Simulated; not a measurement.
# BaMoP2O8, r2SCAN: a self-consistent calculation at fixed positions

Program: an electronic-structure code (development build), plane waves with its own PAW datasets. The cell is a slab in vacuum. It was generated, and needn't be a real material.

## Input

Lengths are in Å, energies in eV and positions fractional. Keys for the starting density, mixing and convergence are left out.

```yaml
crystal:
  lattice:
    - [4.781417, 0.0, 0.0]
    - [-1.968671, 4.249721, 0.0]
    - [0.0, 0.0, 20.922496]
  atoms:
    - { symbol: Ba, position: [0.024628, 0.944655, 0.142957] }
    - { symbol: Mo, position: [0.058295, 0.874706, 0.333282] }
    - { symbol: P, position: [0.640242, 0.352385, 0.032696] }
    - { symbol: P, position: [0.424233, 0.534638, 0.256236] }
    - { symbol: O, position: [0.759298, 0.694109, 0.024513] }
    - { symbol: O, position: [0.761984, 0.648513, 0.261601] }
    - { symbol: O, position: [0.275435, 0.182421, 0.26032] }
    - { symbol: O, position: [0.300206, 0.233387, 0.023268] }
    - { symbol: O, position: [0.824593, 0.081438, 0.355771] }
    - { symbol: O, position: [0.282955, 0.638244, 0.309965] }
    - { symbol: O, position: [0.715792, 0.270861, 0.09768] }
    - { symbol: O, position: [0.352495, 0.602893, 0.188211] }
kpoints:
  mp_grid: { grid: [4, 4, 1], shift: [0.0, 0.5, 0.0] }
magnetization:
  spin_polarized: false
scf:
  occupations: { method: gaussian, width: 0.1047 }
  lower_state_search: "off"
hamiltonian:
  pseudopotentials: { kind: paw }
  xc: r2scan
basis:
  ecutwfc: 500
```

## Result

- Free energy: -17001.5642 eV per cell, -1416.7970 eV per atom (its zero depends on the PAW datasets)
- Energy extrapolated to zero smearing: -17001.5600 eV per cell
- Valence electrons: 82
- k-points at the start of the run: 8
- Spin: not polarised

Electrons near each atom are the smooth valence density's integral over a sphere (radii in Å: Ba 1.40, Mo 1.40, P 1.39, O 0.95). The spheres may overlap, only waves up to 11 Å⁻¹ are summed, and the values aren't ionic charges.

| Atom | Electrons |
|---|---|
| Ba 1 | 7.31 |
| Mo 2 | 13.08 |
| P 3 | 9.02 |
| P 4 | 10.62 |
| O 5 | 5.89 |
| O 6 | 6.03 |
| O 7 | 6.01 |
| O 8 | 5.85 |
| O 9 | 5.60 |
| O 10 | 6.06 |
| O 11 | 5.90 |
| O 12 | 5.90 |

Long-wave Fourier components of the smooth valence density, as its integral over the cell times exp(-iG·r), in electrons:

| h k l | d, Å | Re | Im |
|---|---|---|---|
| 0 0 1 | 20.922 | 16.1 | -58.3 |
| 0 0 2 | 10.461 | -17.2 | -0.60 |
| 0 0 3 | 6.974 | 25.1 | 1.41 |
| 0 0 4 | 5.231 | 5.17 | -24.8 |
| 1 0 0 | 4.338 | 6.02 | -2.92 |
| 0 1 0 | 4.250 | 2.12 | 5.96 |
| 1 0 1 | 4.248 | -13.6 | -1.35 |
| 1 0 -1 | 4.248 | -0.84 | 11.1 |
| 0 0 5 | 4.184 | -5.55 | 0.20 |
| 0 1 1 | 4.165 | 1.99 | -9.55 |
| 0 1 -1 | 4.165 | -15.2 | -5.24 |
| 1 0 2 | 4.008 | 0.27 | 20.4 |
| 1 0 -2 | 4.008 | -7.48 | 3.80 |
| 1 -1 0 | 3.987 | 19.4 | -9.64 |

This state isn't known to be the ground state.
